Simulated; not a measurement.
# Gd2H2O8, PBE: a self-consistent calculation at fixed positions

Program: an electronic-structure code (development build), plane waves with its own PAW datasets. The cell is a known structure type with other elements put in, then strained and with its atoms displaced. It was generated, and needn't be a real material.

## Input

Lengths are in Å, energies in eV and positions fractional. Keys for the starting density, mixing and convergence are left out.

```yaml
crystal:
  lattice:
    - [-3.451078, 3.409287, 2.992962]
    - [3.403508, -3.433962, 2.966843]
    - [3.471613, 3.454497, -3.021109]
  atoms:
    - { symbol: Gd, position: [0.997945, 0.006465, 0.003023] }
    - { symbol: Gd, position: [0.758276, 0.240111, 0.504797] }
    - { symbol: H, position: [0.507373, 0.505046, 0.983717] }
    - { symbol: H, position: [0.263355, 0.761577, 0.510592] }
    - { symbol: O, position: [0.523593, 0.352296, 0.18075] }
    - { symbol: O, position: [0.107137, 0.41233, 0.320776] }
    - { symbol: O, position: [0.1656, 0.347384, 0.820326] }
    - { symbol: O, position: [0.061951, 0.755133, 0.675921] }
    - { symbol: O, position: [0.23483, 0.909452, 0.323668] }
    - { symbol: O, position: [0.662226, 0.473712, 0.811596] }
    - { symbol: O, position: [0.608531, 0.928125, 0.689948] }
    - { symbol: O, position: [0.659126, 0.838163, 0.168954] }
kpoints:
  mp_grid: { grid: [4, 4, 4], shift: [0.0, 0.5, 0.0] }
magnetization:
  spin_polarized: false
scf:
  occupations: { method: fermi_dirac }
  lower_state_search: "off"
hamiltonian:
  pseudopotentials: { kind: paw }
  xc: pbe
basis:
  ecutwfc: 420
```

## Result

- Free energy: -23210.8953 eV per cell, -1934.2413 eV per atom (its zero depends on the PAW datasets)
- Energy extrapolated to zero smearing: -23210.3166 eV per cell
- Valence electrons: 86
- k-points at the start of the run: 32
- Spin: not polarised

Electrons near each atom are the smooth valence density's integral over a sphere (radii in Å: Gd 1.40, H 0.66, O 0.95). The spheres may overlap, only waves up to 11 Å⁻¹ are summed, and the values aren't ionic charges.

| Atom | Electrons |
|---|---|
| Gd 1 | 15.98 |
| Gd 2 | 15.97 |
| H 3 | 0.48 |
| H 4 | 0.44 |
| O 5 | 5.35 |
| O 6 | 5.40 |
| O 7 | 5.42 |
| O 8 | 5.39 |
| O 9 | 5.39 |
| O 10 | 5.40 |
| O 11 | 5.45 |
| O 12 | 5.42 |

Long-wave Fourier components of the smooth valence density, as its integral over the cell times exp(-iG·r), in electrons:

| h k l | d, Å | Re | Im |
|---|---|---|---|
| 0 0 1 | 4.871 | 0.10 | 0.70 |
| 1 -1 0 | 4.843 | 0.76 | 2.49 |
| 1 0 -1 | 4.538 | 10.9 | -10.1 |
| 0 1 -1 | 4.518 | 8.51 | 10.0 |
| 1 0 0 | 4.482 | 10.7 | 11.0 |
| 0 1 0 | 4.468 | 9.96 | -10.6 |
| 1 -1 -1 | 3.437 | 30.3 | 1.09 |
| 1 -1 1 | 3.432 | 30.9 | -0.72 |
| 1 1 -1 | 2.979 | 1.49 | -0.11 |
| 1 0 -2 | 2.757 | 1.48 | 3.48 |
| 0 1 -2 | 2.751 | 4.62 | -2.73 |
| 2 -1 -1 | 2.738 | 2.47 | 3.75 |
| 1 -2 1 | 2.725 | 5.71 | 4.09 |
| 2 -1 0 | 2.724 | 2.40 | -2.95 |

This state isn't known to be the ground state.
